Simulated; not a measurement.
# Ru4Lu2, r2SCAN0: a self-consistent calculation at fixed positions

Program: an electronic-structure code (development build), plane waves with its own PAW datasets. The cell is a known structure type with other elements put in, at an estimated volume. It was generated, and needn't be a real material.

## Input

Lengths are in Å, energies in eV and positions fractional. Keys for the starting density, mixing and convergence are left out.

```yaml
crystal:
  lattice:
    - [0.0, 3.678023, 3.678023]
    - [3.678023, 0.0, 3.678023]
    - [3.678023, 3.678023, 0.0]
  atoms:
    - { symbol: Ru, position: [0.625, 0.625, 0.625], spin: 2.0 }
    - { symbol: Ru, position: [0.125, 0.625, 0.625], spin: -2.0 }
    - { symbol: Ru, position: [0.625, 0.625, 0.125], spin: -2.0 }
    - { symbol: Ru, position: [0.625, 0.125, 0.625], spin: -2.0 }
    - { symbol: Lu, position: [0.0, 0.0, 0.0] }
    - { symbol: Lu, position: [0.25, 0.25, 0.25] }
kpoints:
  mp_grid: { grid: [4, 4, 4], shift: [0, 0, 0] }
magnetization:
  spin_polarized: true
scf:
  occupations: { method: fermi_dirac }
hamiltonian:
  pseudopotentials: { kind: paw }
  xc: r2scan0
basis:
  ecutwfc: 500
```

## Result

- Free energy: -53036.3292 eV per cell, -8839.3882 eV per atom (its zero depends on the PAW datasets)
- Energy extrapolated to zero smearing: -53036.3103 eV per cell
- Valence electrons: 114
- k-points at the start of the run: 13
- Spin: collinear
- Total spin moment of the cell: about -4.1 μB

Electrons near each atom are the smooth valence density's integral over a sphere (radii in Å: Ru 1.40, Lu 1.40). The spheres may overlap, only waves up to 11 Å⁻¹ are summed, and the values aren't ionic charges. The spin moments are the program's own, from other spheres that don't overlap.

| Atom | Electrons | Spin moment, μB |
|---|---|---|
| Ru 1 | 15.43 | -1.29 |
| Ru 2 | 15.43 | -1.25 |
| Ru 3 | 15.43 | -1.25 |
| Ru 4 | 15.43 | -1.25 |
| Lu 5 | 23.00 | 0.24 |
| Lu 6 | 23.00 | 0.24 |

Long-wave Fourier components of the smooth valence density, as the integral over the cell of the density times exp(-iG·r), in electrons:

| h k l | d, Å | Re | Im |
|---|---|---|---|
| 0 1 0 | 4.247 | 2.86 | -2.86 |
| 1 0 0 | 4.247 | 2.86 | -2.86 |
| 1 1 1 | 4.247 | 2.87 | 2.87 |
| 0 0 1 | 4.247 | 2.86 | -2.86 |
| 0 1 -1 | 2.601 | 31.2 | 0.00 |
| 1 0 -1 | 2.601 | 31.2 | 0.00 |
| 1 2 1 | 2.601 | 31.2 | 0.00 |
| 1 -1 0 | 2.601 | 31.2 | 0.00 |
| 2 1 1 | 2.601 | 31.2 | 0.00 |
| 1 1 2 | 2.601 | 31.2 | 0.00 |
| 1 2 0 | 2.218 | 23.4 | 23.4 |
| 2 1 0 | 2.218 | 23.4 | 23.4 |
| 0 2 1 | 2.218 | 23.4 | 23.4 |
| 2 0 1 | 2.218 | 23.4 | 23.4 |

This state isn't known to be the ground state.
